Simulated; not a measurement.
# Li2Mn4O8, PBE +U: a self-consistent calculation at fixed positions

Program: an electronic-structure code (development build), plane waves with its own PAW datasets. The cell is a known structure type with other elements put in, at an estimated volume. It was generated, and needn't be a real material.

## Input

Lengths are in Å, energies in eV and positions fractional. Keys for the starting density, mixing and convergence are left out.

```yaml
crystal:
  lattice:
    - [0.0, 4.18392439, 4.18392439]
    - [4.18392439, 0.0, 4.18392439]
    - [4.18392439, 4.18392439, 0.0]
  atoms:
    - { symbol: Li, position: [0.0, 0.0, 0.0] }
    - { symbol: Li, position: [0.25, 0.25, 0.25] }
    - { symbol: Mn, position: [0.625, 0.625, 0.625] }
    - { symbol: Mn, position: [0.125, 0.625, 0.625] }
    - { symbol: Mn, position: [0.625, 0.625, 0.125] }
    - { symbol: Mn, position: [0.625, 0.125, 0.625] }
    - { symbol: O, position: [0.39, 0.39, 0.39] }
    - { symbol: O, position: [0.42, 0.86, 0.86] }
    - { symbol: O, position: [0.39, 0.39, 0.83] }
    - { symbol: O, position: [0.86, 0.42, 0.86] }
    - { symbol: O, position: [0.83, 0.39, 0.39] }
    - { symbol: O, position: [0.86, 0.86, 0.86] }
    - { symbol: O, position: [0.39, 0.83, 0.39] }
    - { symbol: O, position: [0.86, 0.86, 0.42] }
kpoints:
  mp_grid: { grid: [4, 4, 4], shift: [0.0, 0.0, 0.0] }
magnetization:
  spin_polarized: true
scf:
  occupations: { method: fermi_dirac, width: 0.0883 }
hamiltonian:
  pseudopotentials: { kind: paw }
  xc: pbe
  hubbard:
    projectors: all-electron-ortho-atomic
    sites: [{ species: Mn, l: d, u_eff: 4.43 }]
basis:
  ecutwfc: 420
```

## Result

- Free energy: -20540.0301 eV per cell, -1467.1450 eV per atom (its zero depends on the PAW datasets)
- Energy extrapolated to zero smearing: -20539.9349 eV per cell
- Valence electrons: 114
- k-points at the start of the run: 8
- Spin: collinear
- Total spin moment of the cell: about 14.0 μB

Electrons near each atom are the smooth valence density's integral over a sphere (radii in Å: Li 1.40, Mn 1.40, O 0.95). The spheres may overlap, only waves up to 11 Å⁻¹ are summed, and the values aren't ionic charges. The spin moments are the program's own, from other spheres that don't overlap.

| Atom | Electrons | Spin moment, μB |
|---|---|---|
| Li 1 | 3.22 | 0.01 |
| Li 2 | 3.22 | 0.01 |
| Mn 3 | 15.19 | 3.29 |
| Mn 4 | 15.19 | 3.29 |
| Mn 5 | 15.19 | 3.29 |
| Mn 6 | 15.19 | 3.29 |
| O 7 | 5.71 | -0.14 |
| O 8 | 5.71 | -0.14 |
| O 9 | 5.71 | -0.14 |
| O 10 | 5.71 | -0.14 |
| O 11 | 5.71 | -0.14 |
| O 12 | 5.71 | -0.14 |
| O 13 | 5.71 | -0.14 |
| O 14 | 5.71 | -0.14 |

Long-wave Fourier components of the smooth valence density, as its integral over the cell times exp(-iG·r), in electrons:

| h k l | d, Å | Re | Im |
|---|---|---|---|
| 0 0 1 | 4.831 | -19.7 | 19.7 |
| 0 1 0 | 4.831 | -19.7 | 19.7 |
| 1 0 0 | 4.831 | -19.7 | 19.7 |
| 1 1 1 | 4.831 | -19.7 | -19.7 |
| 0 1 -1 | 2.958 | 5.05 | 0.00 |
| 1 0 -1 | 2.958 | 5.05 | 0.00 |
| 1 1 2 | 2.958 | 5.05 | 0.00 |
| 1 2 1 | 2.958 | 5.05 | 0.00 |
| 1 -1 0 | 2.958 | 5.05 | 0.00 |
| 2 1 1 | 2.958 | 5.05 | 0.00 |
| 0 1 2 | 2.523 | 13.5 | 13.5 |
| 0 2 1 | 2.523 | 13.5 | 13.5 |
| 1 0 2 | 2.523 | 13.5 | 13.5 |
| 1 1 -1 | 2.523 | 13.5 | -13.5 |

This state isn't known to be the ground state.
